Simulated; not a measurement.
# H8N4Na3La, PBE: a self-consistent calculation at fixed positions

Program: an electronic-structure code (development build), plane waves with its own PAW datasets. The cell is a crystal's, with a point defect. It was generated, and needn't be a real material.

## Input

Lengths are in Å, energies in eV and positions fractional. Keys for the starting density, mixing and convergence are left out.

```yaml
crystal:
  lattice:
    - [-4.657277, -0.081495, 4.230933]
    - [4.645456, -0.048246, 4.21781]
    - [0.013514, 5.48041, 4.140228]
  atoms:
    - { symbol: H, position: [0.333994, 0.412226, 0.886008] }
    - { symbol: H, position: [0.299403, 0.21828, 0.111647] }
    - { symbol: H, position: [0.584852, 0.665269, 0.117382] }
    - { symbol: H, position: [0.784034, 0.70159, 0.883926] }
    - { symbol: H, position: [0.419897, 0.836808, 0.614517] }
    - { symbol: H, position: [0.449568, 0.028542, 0.389786] }
    - { symbol: H, position: [0.159186, 0.58414, 0.38688] }
    - { symbol: H, position: [0.969769, 0.549242, 0.612696] }
    - { symbol: "N", position: [0.232916, 0.240792, 0.00296] }
    - { symbol: "N", position: [0.763405, 0.764038, 0.999366] }
    - { symbol: "N", position: [0.512256, 0.011548, 0.503922] }
    - { symbol: "N", position: [0.985888, 0.483963, 0.502263] }
    - { symbol: Na, position: [0.853983, 0.855373, 0.288322] }
    - { symbol: Na, position: [0.143411, 0.144142, 0.711469] }
    - { symbol: La, position: [0.895132, 0.389477, 0.214603] }
    - { symbol: Na, position: [0.605532, 0.106061, 0.790974] }
kpoints:
  mp_grid: { grid: [3, 4, 3], shift: [0.5, 0.0, 0.5] }
magnetization:
  spin_polarized: false
scf:
  occupations: { method: fermi_dirac }
  lower_state_search: "off"
hamiltonian:
  pseudopotentials: { kind: paw }
  xc: pbe
basis:
  ecutwfc: 420
```

## Result

- Free energy: -12376.4813 eV per cell, -773.5301 eV per atom (its zero depends on the PAW datasets)
- Energy extrapolated to zero smearing: -12376.4284 eV per cell
- Valence electrons: 66
- k-points at the start of the run: 19
- Spin: not polarised

Electrons near each atom are the smooth valence density's integral over a sphere (radii in Å: H 0.66, N 1.02, Na 1.40, La 1.40). The spheres may overlap, only waves up to 11 Å⁻¹ are summed, and the values aren't ionic charges.

| Atom | Electrons |
|---|---|
| H 1 | 1.02 |
| H 2 | 1.08 |
| H 3 | 0.96 |
| H 4 | 1.03 |
| H 5 | 1.02 |
| H 6 | 1.04 |
| H 7 | 1.00 |
| H 8 | 1.05 |
| N 9 | 5.34 |
| N 10 | 5.26 |
| N 11 | 5.30 |
| N 12 | 5.31 |
| Na 13 | 8.32 |
| Na 14 | 8.28 |
| La 15 | 8.21 |
| Na 16 | 8.28 |

Long-wave Fourier components of the smooth valence density, as its integral over the cell times exp(-iG·r), in electrons:

| h k l | d, Å | Re | Im |
|---|---|---|---|
| 0 0 1 | 5.543 | -0.06 | 0.33 |
| 1 0 0 | 5.517 | 9.08 | 9.04 |
| 0 1 0 | 5.483 | 9.44 | -9.19 |
| 0 1 1 | 5.400 | 9.27 | 8.85 |
| 1 0 1 | 5.389 | 8.75 | -8.97 |
| 1 -1 0 | 4.651 | 0.86 | 0.61 |
| 1 1 1 | 4.223 | 1.21 | 0.33 |
| 1 -1 -1 | 3.575 | 12.9 | 2.12 |
| 1 -1 1 | 3.551 | 13.4 | -1.86 |
| 1 1 0 | 3.410 | -24.2 | 1.81 |
| 1 1 2 | 3.311 | -23.9 | -1.77 |
| 1 0 -1 | 3.221 | -10.9 | 9.71 |
| 0 1 -1 | 3.205 | -12.6 | -9.75 |
| 0 1 2 | 3.156 | -12.7 | 9.46 |

This state isn't known to be the ground state.
